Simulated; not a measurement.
# Cl6Se2V, a composed functional: a self-consistent calculation at fixed positions

Program: an electronic-structure code (development build), plane waves with its own PAW datasets. The cell is a known structure type with other elements put in, at an estimated volume. It was generated, and needn't be a real material.

## Input

Lengths are in Å, energies in eV and positions fractional. Keys for the starting density, mixing and convergence are left out.

```yaml
crystal:
  lattice:
    - [4.4278328, 0.0, 0.0]
    - [-0.54684296, 6.94827035, 0.0]
    - [-1.17563172, -2.14560805, 7.97687144]
  atoms:
    - { symbol: Cl, position: [0.2553, 0.1941, 0.4451] }
    - { symbol: Cl, position: [0.7447, 0.8059, 0.5549] }
    - { symbol: Se, position: [0.3147, 0.2397, 0.2179] }
    - { symbol: Se, position: [0.6853, 0.7603, 0.7821] }
    - { symbol: Cl, position: [0.3039, 0.1428, 0.8408] }
    - { symbol: Cl, position: [0.6961, 0.8572, 0.1592] }
    - { symbol: V, position: [0.0, 0.0, 0.0] }
    - { symbol: Cl, position: [0.0946, 0.4893, 0.2182] }
    - { symbol: Cl, position: [0.9054, 0.5107, 0.7818] }
kpoints:
  mp_grid: { grid: [4, 3, 3], shift: [0.0, 0.0, 0.0] }
magnetization:
  spin_polarized: false
scf:
  occupations: { method: methfessel_paxton, width: 0.1453 }
  lower_state_search: "off"
hamiltonian:
  pseudopotentials: { kind: paw }
  xc: { exchange: r2scan, correlation: pbesol }
basis:
  ecutwfc: 500
```

## Result

- Free energy: -20410.5079 eV per cell, -2267.8342 eV per atom (its zero depends on the PAW datasets)
- Energy extrapolated to zero smearing: -20410.4992 eV per cell
- Valence electrons: 87
- k-points at the start of the run: 19
- Spin: not polarised

Electrons near each atom are the smooth valence density's integral over a sphere (radii in Å: Cl 1.28, Se 1.40, V 1.40). The spheres may overlap, only waves up to 11 Å⁻¹ are summed, and the values aren't ionic charges.

| Atom | Electrons |
|---|---|
| Cl 1 | 6.34 |
| Cl 2 | 6.34 |
| Se 3 | 15.56 |
| Se 4 | 15.56 |
| Cl 5 | 6.24 |
| Cl 6 | 6.24 |
| V 7 | 12.20 |
| Cl 8 | 6.34 |
| Cl 9 | 6.34 |

Long-wave Fourier components of the smooth valence density, as its integral over the cell times exp(-iG·r), in electrons:

| h k l | d, Å | Re | Im |
|---|---|---|---|
| 0 0 1 | 7.977 | 15.3 | 0.00 |
| 0 1 0 | 6.710 | 13.1 | 0.00 |
| 0 1 -1 | 5.953 | 33.8 | 0.00 |
| 0 1 1 | 4.582 | -14.0 | 0.00 |
| 1 0 0 | 4.353 | 4.49 | 0.00 |
| 1 0 -1 | 4.119 | 31.5 | 0.00 |
| 0 0 2 | 3.988 | -18.6 | 0.00 |
| 0 1 -2 | 3.902 | 14.4 | 0.00 |
| 1 -1 0 | 3.866 | 37.7 | 0.00 |
| 1 0 1 | 3.580 | -14.6 | 0.00 |
| 1 1 -1 | 3.546 | -6.98 | 0.00 |
| 1 -1 1 | 3.482 | 6.96 | 0.00 |
| 1 -1 -1 | 3.475 | 7.96 | 0.00 |
| 1 1 0 | 3.470 | -35.6 | 0.00 |

This state isn't known to be the ground state.
